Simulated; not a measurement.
# ErNi2Si2, r2SCAN0: a self-consistent calculation at fixed positions

Program: an electronic-structure code (development build), plane waves with its own PAW datasets. The cell matches entry 2211527 of the Crystallography Open Database, at 1.050 times its volume per atom.

## Input

Lengths are in Å, energies in eV and positions fractional. Keys for the starting density, mixing and convergence are left out.

```yaml
crystal:
  lattice:
    - [-2.00352711, 2.00352711, 4.84889027]
    - [2.00352711, -2.00352711, 4.84889027]
    - [2.00352711, 2.00352711, -4.84889027]
  atoms:
    - { symbol: Er, position: [0.0, 0.0, 0.0], spin: 3.0 }
    - { symbol: Ni, position: [0.75, 0.25, 0.5], spin: 2.0 }
    - { symbol: Ni, position: [0.25, 0.75, 0.5], spin: 2.0 }
    - { symbol: Si, position: [0.3745, 0.3745, 0.0] }
    - { symbol: Si, position: [0.6255, 0.6255, 0.0] }
kpoints:
  mp_grid: { grid: [5, 5, 6], shift: [0, 0, 0] }
magnetization:
  spin_polarized: true
scf:
  occupations: { method: fermi_dirac }
hamiltonian:
  pseudopotentials: { kind: paw }
  xc: r2scan0
basis:
  ecutwfc: 500
```

## Result

- Free energy: -25062.3459 eV per cell, -5012.4692 eV per atom (its zero depends on the PAW datasets)
- Energy extrapolated to zero smearing: -25062.3388 eV per cell
- Valence electrons: 66
- k-points at the start of the run: 48
- Spin: collinear
- Total spin moment of the cell: about 4.6 μB

Electrons near each atom are the smooth valence density's integral over a sphere (radii in Å: Er 1.40, Ni 1.38, Si 1.40). The spheres may overlap, only waves up to 11 Å⁻¹ are summed, and the values aren't ionic charges. The spin moments are the program's own, from other spheres that don't overlap.

| Atom | Electrons | Spin moment, μB |
|---|---|---|
| Er 1 | 19.73 | 3.08 |
| Ni 2 | 17.89 | 0.79 |
| Ni 3 | 17.89 | 0.79 |
| Si 4 | 3.65 | 0.00 |
| Si 5 | 3.65 | 0.00 |

Long-wave Fourier components of the smooth valence density, as its integral over the cell times exp(-iG·r), in electrons:

| h k l | d, Å | Re | Im |
|---|---|---|---|
| 1 1 -1 | 4.849 | -14.0 | 0.00 |
| 0 1 0 | 3.703 | 13.7 | 0.00 |
| 0 1 -1 | 3.703 | 13.7 | 0.00 |
| 1 0 0 | 3.703 | 13.7 | 0.00 |
| 1 0 -1 | 3.703 | 13.7 | 0.00 |
| 0 0 1 | 2.833 | -11.1 | 0.00 |
| 1 -1 0 | 2.833 | -11.1 | 0.00 |
| 1 2 -2 | 2.516 | 13.3 | 0.00 |
| 1 2 -1 | 2.516 | 13.3 | 0.00 |
| 2 1 -1 | 2.516 | 13.3 | 0.00 |
| 2 1 -2 | 2.516 | 13.3 | 0.00 |
| 0 2 -1 | 2.446 | 36.6 | 0.00 |
| 1 1 0 | 2.446 | 36.6 | 0.00 |
| 1 1 -2 | 2.446 | 36.6 | 0.00 |

This state isn't known to be the ground state. A hybrid can settle in a wrong state on a partly filled d or f shell, so these values are doubtful.
